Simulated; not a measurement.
# Cu2Si2Ho2, r2SCAN: a self-consistent calculation at fixed positions

Program: an electronic-structure code (development build), plane waves with its own PAW datasets. The cell matches entry 1542218 of the Crystallography Open Database, at 0.993 times its volume per atom.

## Input

Lengths are in Å, energies in eV and positions fractional. Keys for the starting density, mixing and convergence are left out.

```yaml
crystal:
  lattice:
    - [4.127431, 0.0, 0.0]
    - [-2.0637155, 3.574463, 0.0]
    - [0.0, 0.0, 7.33798767]
  atoms:
    - { symbol: Cu, position: [0.3333, 0.6667, 0.25], spin: 1.0 }
    - { symbol: Cu, position: [0.6666, 0.3333, 0.75], spin: 1.0 }
    - { symbol: Si, position: [0.3333, 0.6667, 0.75] }
    - { symbol: Si, position: [0.6666, 0.3333, 0.25] }
    - { symbol: Ho, position: [0.0, 0.0, 0.0], spin: 4.0 }
    - { symbol: Ho, position: [0.0, 0.0, 0.5], spin: 4.0 }
kpoints:
  mp_grid: { grid: [5, 5, 3], shift: [0.0, 0.0, 0.5] }
magnetization:
  spin_polarized: true
scf:
  occupations: { method: fermi_dirac }
hamiltonian:
  pseudopotentials: { kind: paw }
  xc: r2scan
basis:
  ecutwfc: 500
```

## Result

- Free energy: -37208.8394 eV per cell, -6201.4732 eV per atom (its zero depends on the PAW datasets)
- Energy extrapolated to zero smearing: -37208.8069 eV per cell
- Valence electrons: 88
- k-points at the start of the run: 38 (the crystal's symmetry wasn't imposed)
- Spin: collinear
- Total spin moment of the cell: about 8.1 μB

Electrons near each atom are the smooth valence density's integral over a sphere (radii in Å: Cu 1.40, Si 1.40, Ho 1.40). The spheres may overlap, only waves up to 11 Å⁻¹ are summed, and the values aren't ionic charges. The spin moments are the program's own, from other spheres that don't overlap.

| Atom | Electrons | Spin moment, μB |
|---|---|---|
| Cu 1 | 18.87 | 0.01 |
| Cu 2 | 18.87 | 0.01 |
| Si 3 | 3.54 | -0.02 |
| Si 4 | 3.54 | -0.02 |
| Ho 5 | 18.80 | 3.98 |
| Ho 6 | 18.80 | 3.98 |

Long-wave Fourier components of the smooth valence density, as its integral over the cell times exp(-iG·r), in electrons:

| h k l | d, Å | Re | Im |
|---|---|---|---|
| 0 0 2 | 3.669 | -4.79 | 0.00 |
| 0 1 0 | 3.575 | 12.5 | 0.00 |
| 1 0 0 | 3.575 | 12.5 | -0.01 |
| 1 -1 0 | 3.575 | 12.5 | -0.01 |
| 0 1 1 | 3.213 | 23.7 | 0.00 |
| 0 1 -1 | 3.213 | -23.7 | 0.00 |
| 1 0 1 | 3.213 | -23.7 | -0.01 |
| 1 0 -1 | 3.213 | 23.7 | 0.01 |
| 1 -1 1 | 3.213 | 23.7 | 0.01 |
| 1 -1 -1 | 3.213 | -23.7 | -0.01 |
| 0 1 2 | 2.560 | 37.7 | 0.00 |
| 0 1 -2 | 2.560 | 37.7 | 0.00 |
| 1 0 2 | 2.560 | 37.7 | 0.00 |
| 1 0 -2 | 2.560 | 37.7 | 0.00 |

This state isn't known to be the ground state. An open f shell has many self-consistent states, and a run often ends in a higher one.
